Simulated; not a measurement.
# Mn2Sb2S4Br2, r2SCAN: a self-consistent calculation at fixed positions

Program: an electronic-structure code (development build), plane waves with its own PAW datasets. The cell is strained, with displaced atoms. It was generated, and needn't be a real material.

## Input

Lengths are in Å, energies in eV and positions fractional. Keys for the starting density, mixing and convergence are left out.

```yaml
crystal:
  lattice:
    - [0.01211, 3.80028, 0.000929]
    - [6.24008, -1.88022, -0.002082]
    - [0.167393, -0.001785, -9.413021]
  atoms:
    - { symbol: Mn, position: [0.987805, 0.005376, 0.506118] }
    - { symbol: Sb, position: [0.300971, 0.587776, 0.797608] }
    - { symbol: Sb, position: [0.731334, 0.391652, 0.17569] }
    - { symbol: S, position: [0.930442, 0.841642, 0.756495] }
    - { symbol: S, position: [0.039879, 0.135296, 0.229398] }
    - { symbol: Br, position: [0.401597, 0.740827, 0.428458] }
    - { symbol: Br, position: [0.643994, 0.25017, 0.573678] }
    - { symbol: S, position: [0.370725, 0.714644, 0.045016] }
    - { symbol: S, position: [0.663382, 0.278169, 0.95091] }
    - { symbol: Mn, position: [0.994727, 0.047579, 0.000182] }
kpoints:
  mp_grid: { grid: [5, 3, 2], shift: [0.0, 0.5, 0.5] }
magnetization:
  spin_polarized: false
scf:
  occupations: { method: fermi_dirac }
  lower_state_search: "off"
hamiltonian:
  pseudopotentials: { kind: paw }
  xc: r2scan
basis:
  ecutwfc: 500
```

## Result

- Free energy: -30015.6904 eV per cell, -3001.5690 eV per atom (its zero depends on the PAW datasets)
- Energy extrapolated to zero smearing: -30015.5075 eV per cell
- Valence electrons: 98
- k-points at the start of the run: 15
- Spin: not polarised

Electrons near each atom are the smooth valence density's integral over a sphere (radii in Å: Mn 1.40, Sb 1.40, S 1.32, Br 1.40). The spheres may overlap, only waves up to 11 Å⁻¹ are summed, and the values aren't ionic charges.

| Atom | Electrons |
|---|---|
| Mn 1 | 14.18 |
| Sb 2 | 13.01 |
| Sb 3 | 13.18 |
| S 4 | 5.38 |
| S 5 | 5.50 |
| Br 6 | 6.10 |
| Br 7 | 6.14 |
| S 8 | 5.28 |
| S 9 | 5.58 |
| Mn 10 | 14.43 |

Long-wave Fourier components of the smooth valence density, as its integral over the cell times exp(-iG·r), in electrons:

| h k l | d, Å | Re | Im |
|---|---|---|---|
| 0 0 1 | 9.413 | 10.4 | 1.63 |
| 0 1 0 | 6.245 | 9.23 | -5.38 |
| 0 1 1 | 5.248 | -21.5 | -6.56 |
| 0 1 -1 | 5.161 | 3.97 | -3.99 |
| 0 0 2 | 4.707 | 13.6 | -4.48 |
| 0 1 2 | 3.792 | 17.6 | -4.67 |
| 0 1 -2 | 3.726 | 40.7 | -4.60 |
| 1 0 0 | 3.642 | 15.3 | 3.59 |
| 1 -1 0 | 3.629 | 10.8 | 7.94 |
| 1 0 1 | 3.402 | 11.8 | -0.42 |
| 1 -1 -1 | 3.393 | 6.49 | -0.85 |
| 1 0 -1 | 3.391 | -11.5 | 2.04 |
| 1 -1 1 | 3.380 | -12.1 | 3.81 |
| 0 0 3 | 3.138 | -15.0 | -2.96 |

This state isn't known to be the ground state.
